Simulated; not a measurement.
# Eu3PbSn, PBE +U with spin-orbit coupling: a self-consistent calculation at fixed positions

Program: an electronic-structure code (development build), plane waves with its own PAW datasets. The cell is a known structure type with other elements put in, at an estimated volume. It was generated, and needn't be a real material.

## Input

Lengths are in Å, energies in eV and positions fractional. Keys for the starting density, mixing and convergence are left out.

```yaml
crystal:
  lattice:
    - [5.323536, 0.0, 0.0]
    - [0.0, 5.323536, 0.0]
    - [0.0, 0.0, 5.323536]
  atoms:
    - { symbol: Eu, position: [0.5, 0.0, 0.0], spin: 7, spin_axis: [0.0, 0.0, 1.0] }
    - { symbol: Eu, position: [0.0, 0.5, 0.0], spin: -7, spin_axis: [0.0, 0.0, 1.0] }
    - { symbol: Eu, position: [0.0, 0.0, 0.5], spin: 7, spin_axis: [0.0, 0.0, 1.0] }
    - { symbol: Pb, position: [0.5, 0.5, 0.5] }
    - { symbol: Sn, position: [0.0, 0.0, 0.0] }
kpoints:
  mp_grid: { grid: [4, 4, 4], shift: [0.0, 0.0, 0.0] }
magnetization:
  noncollinear: true
  spin_orbit: true
scf:
  occupations: { method: fermi_dirac }
hamiltonian:
  pseudopotentials: { kind: paw_fr }
  xc: pbe
  hubbard:
    projectors: all-electron-ortho-atomic
    sites: [{ species: Eu, l: f, u_eff: 5.36 }]
basis:
  ecutwfc: 420
```

## Result

- Free energy: -44295.2000 eV per cell, -8859.0400 eV per atom (its zero depends on the PAW datasets)
- Energy extrapolated to zero smearing: -44295.1089 eV per cell
- Valence electrons: 79
- k-points at the start of the run: 27
- Spin: spinor wavefunctions
- Total spin moment of the cell: about (0.0, 0.0, 7.3) μB

Electrons near each atom are the smooth valence density's integral over a sphere (radii in Å: Eu 1.40, Pb 1.40, Sn 1.40). The spheres may overlap, only waves up to 11 Å⁻¹ are summed, and the values aren't ionic charges. The spin moments are the program's own, under a smooth weight round each atom that overlaps its neighbours', so an atom can show some of a neighbour's spin and they needn't add up to the total.

| Atom | Electrons | Spin moment (x, y, z), μB |
|---|---|---|
| Eu 1 | 15.08 | 0.00, 0.00, 6.49 |
| Eu 2 | 15.07 | 0.00, 0.00, -6.48 |
| Eu 3 | 15.08 | 0.00, 0.00, 6.50 |
| Pb 4 | 12.07 | 0.00, 0.00, 0.01 |
| Sn 5 | 13.05 | 0.00, 0.00, 0.05 |

Eigenvalues of the Hubbard occupation matrices (spin and orbital together):

- Eu 1 4f: 0.00 0.00 0.00 0.00 0.00 0.00 0.00 0.98 0.98 0.99 0.99 1.00 1.00 1.00
- Eu 2 4f: 0.00 0.00 0.00 0.00 0.00 0.00 0.00 0.98 0.98 0.99 0.99 1.00 1.00 1.00
- Eu 3 4f: 0.00 0.00 0.00 0.00 0.00 0.00 0.00 0.98 0.98 0.99 0.99 1.00 1.00 1.00

Long-wave Fourier components of the smooth valence density, as its integral over the cell times exp(-iG·r), in electrons:

| h k l | d, Å | Re | Im |
|---|---|---|---|
| 0 0 1 | 5.324 | 14.1 | 0.00 |
| 0 1 0 | 5.324 | 14.1 | 0.00 |
| 1 0 0 | 5.324 | 14.1 | 0.00 |
| 0 1 1 | 3.764 | 7.54 | 0.00 |
| 0 1 -1 | 3.764 | 7.54 | 0.00 |
| 1 0 1 | 3.764 | 7.52 | 0.00 |
| 1 0 -1 | 3.764 | 7.52 | 0.00 |
| 1 1 0 | 3.764 | 7.54 | 0.00 |
| 1 -1 0 | 3.764 | 7.54 | 0.00 |
| 1 1 1 | 3.074 | -29.3 | 0.00 |
| 1 1 -1 | 3.074 | -29.3 | 0.00 |
| 1 -1 1 | 3.074 | -29.3 | 0.00 |
| 1 -1 -1 | 3.074 | -29.3 | 0.00 |
| 0 0 2 | 2.662 | 39.9 | 0.00 |

This state isn't known to be the ground state.
